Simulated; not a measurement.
# Ho2Ge4Si2Li, LDA: a self-consistent calculation at fixed positions

Program: an electronic-structure code (development build), plane waves with its own PAW datasets. The cell is a known structure type with other elements put in, at an estimated volume. It was generated, and needn't be a real material.

## Input

Lengths are in Å, energies in eV and positions fractional. Keys for the starting density, mixing and convergence are left out.

```yaml
crystal:
  lattice:
    - [4.06682976, 0.0, 0.0]
    - [2.03341538, -10.33205453, 0.0]
    - [0.0, 0.0, -4.2867376]
  atoms:
    - { symbol: Ho, position: [0.16537, 0.66926, 0.0] }
    - { symbol: Ho, position: [0.83463, 0.33074, 0.0] }
    - { symbol: Ge, position: [0.05651, 0.88698, 0.5] }
    - { symbol: Ge, position: [0.94349, 0.11302, 0.5] }
    - { symbol: Ge, position: [0.4433, 0.1134, 0.0] }
    - { symbol: Ge, position: [0.5567, 0.8866, 0.0] }
    - { symbol: Si, position: [0.28647, 0.42706, 0.5] }
    - { symbol: Si, position: [0.71353, 0.57294, 0.5] }
    - { symbol: Li, position: [0.0, 0.0, 0.0] }
  symmetry: { detect: false, time_reversal: true }
kpoints:
  mp_grid: { grid: [5, 2, 4], shift: [0.0, 0.5, 0.0] }
magnetization:
  spin_polarized: true
scf:
  occupations: { method: fermi_dirac }
  lower_state_search: "off"
hamiltonian:
  pseudopotentials: { kind: paw }
  xc: lda
basis:
  ecutwfc: 420
```

## Result

- Free energy: -40483.2904 eV per cell, -4498.1434 eV per atom (its zero depends on the PAW datasets)
- Energy extrapolated to zero smearing: -40482.8649 eV per cell
- Valence electrons: 109
- k-points at the start of the run: 20
- Spin: collinear
- Total spin moment of the cell: about 7.2 μB

Electrons near each atom are the smooth valence density's integral over a sphere (radii in Å: Ho 1.40, Ge 1.40, Si 1.40, Li 1.40). The spheres may overlap, only waves up to 11 Å⁻¹ are summed, and the values aren't ionic charges. The spin moments are the program's own, from other spheres that don't overlap.

| Atom | Electrons | Spin moment, μB |
|---|---|---|
| Ho 1 | 18.87 | 3.58 |
| Ho 2 | 18.87 | 3.58 |
| Ge 3 | 13.01 | 0.00 |
| Ge 4 | 13.01 | 0.00 |
| Ge 5 | 13.06 | 0.00 |
| Ge 6 | 13.06 | 0.00 |
| Si 7 | 3.19 | 0.00 |
| Si 8 | 3.19 | 0.00 |
| Li 9 | 3.85 | 0.00 |

Long-wave Fourier components of the smooth valence density, as its integral over the cell times exp(-iG·r), in electrons:

| h k l | d, Å | Re | Im |
|---|---|---|---|
| 0 1 0 | 10.332 | 17.7 | 0.00 |
| 0 2 0 | 5.166 | -5.85 | 0.00 |
| 0 0 1 | 4.287 | 30.9 | 0.00 |
| 1 1 0 | 3.990 | 17.4 | 0.00 |
| 1 0 0 | 3.990 | 17.4 | 0.00 |
| 0 1 1 | 3.959 | -9.72 | 0.00 |
| 0 1 -1 | 3.959 | -9.72 | 0.00 |
| 1 2 0 | 3.502 | -25.4 | 0.00 |
| 1 -1 0 | 3.502 | -25.4 | 0.00 |
| 0 3 0 | 3.444 | 8.57 | 0.00 |
| 0 2 1 | 3.299 | -14.9 | 0.00 |
| 0 2 -1 | 3.299 | -14.9 | 0.00 |
| 1 1 1 | 2.921 | -20.0 | 0.00 |
| 1 1 -1 | 2.921 | -20.0 | 0.00 |

This state isn't known to be the ground state. An open f shell has many self-consistent states, and a run often ends in a higher one.
